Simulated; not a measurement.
# Sm4Sn2, PBE +U: a self-consistent calculation at fixed positions

Program: an electronic-structure code (development build), plane waves with its own PAW datasets. The cell is a known structure type with other elements put in, at an estimated volume. It was generated, and needn't be a real material.

## Input

Lengths are in Å, energies in eV and positions fractional. Keys for the starting density, mixing and convergence are left out.

```yaml
crystal:
  lattice:
    - [2.55840118, 4.43128015, 0.0]
    - [-2.55840118, 4.43128015, 0.0]
    - [0.0, 0.0, 6.32574433]
  atoms:
    - { symbol: Sm, position: [0.3333, 0.3334, 0.25], spin: 5.0 }
    - { symbol: Sm, position: [0.6666, 0.6667, 0.75], spin: 5.0 }
    - { symbol: Sm, position: [0.0, 0.0, 0.0], spin: 5.0 }
    - { symbol: Sm, position: [0.0, 0.0, 0.5], spin: 5.0 }
    - { symbol: Sn, position: [0.3333, 0.3334, 0.75], spin: 0.0 }
    - { symbol: Sn, position: [0.6666, 0.6667, 0.25], spin: 0.0 }
kpoints:
  mp_grid: { grid: [4, 4, 3], shift: [0.0, 0.0, 0.5] }
magnetization:
  spin_polarized: true
scf:
  occupations: { method: fermi_dirac }
hamiltonian:
  pseudopotentials: { kind: paw }
  xc: pbe
  hubbard:
    projectors: all-electron-ortho-atomic
    sites: [{ species: Sm, l: f, u: 7.68, j: 0.62 }]
basis:
  ecutwfc: 420
```

## Result

- Free energy: -45024.4923 eV per cell, -7504.0820 eV per atom (its zero depends on the PAW datasets)
- Energy extrapolated to zero smearing: -45024.4493 eV per cell
- Valence electrons: 92
- k-points at the start of the run: 26 (the crystal's symmetry wasn't imposed)
- Spin: collinear
- Total spin moment of the cell: about 24.4 μB

Electrons near each atom are the smooth valence density's integral over a sphere (radii in Å: Sm 1.40, Sn 1.40). The spheres may overlap, only waves up to 11 Å⁻¹ are summed, and the values aren't ionic charges. The spin moments are the program's own, from other spheres that don't overlap.

| Atom | Electrons | Spin moment, μB |
|---|---|---|
| Sm 1 | 14.10 | 5.84 |
| Sm 2 | 14.10 | 5.84 |
| Sm 3 | 14.02 | 5.98 |
| Sm 4 | 14.02 | 5.98 |
| Sn 5 | 12.60 | -0.08 |
| Sn 6 | 12.60 | -0.08 |

Long-wave Fourier components of the smooth valence density, as its integral over the cell times exp(-iG·r), in electrons:

| h k l | d, Å | Re | Im |
|---|---|---|---|
| 0 1 0 | 4.431 | 0.93 | 0.01 |
| 1 0 0 | 4.431 | 0.93 | -0.01 |
| 1 1 0 | 4.431 | 0.94 | 0.00 |
| 0 1 1 | 3.629 | -1.40 | 0.00 |
| 0 1 -1 | 3.629 | 1.40 | 0.00 |
| 1 0 1 | 3.629 | -1.40 | 0.00 |
| 1 0 -1 | 3.629 | 1.40 | 0.00 |
| 1 1 1 | 3.629 | 1.41 | 0.00 |
| 1 1 -1 | 3.629 | -1.41 | 0.00 |
| 0 0 2 | 3.163 | -17.2 | 0.00 |
| 0 1 2 | 2.574 | 29.6 | 0.00 |
| 0 1 -2 | 2.574 | 29.6 | 0.00 |
| 1 0 2 | 2.574 | 29.6 | -0.01 |
| 1 0 -2 | 2.574 | 29.6 | -0.01 |

This state isn't known to be the ground state. An open f shell has many self-consistent states, and a run often ends in a higher one.
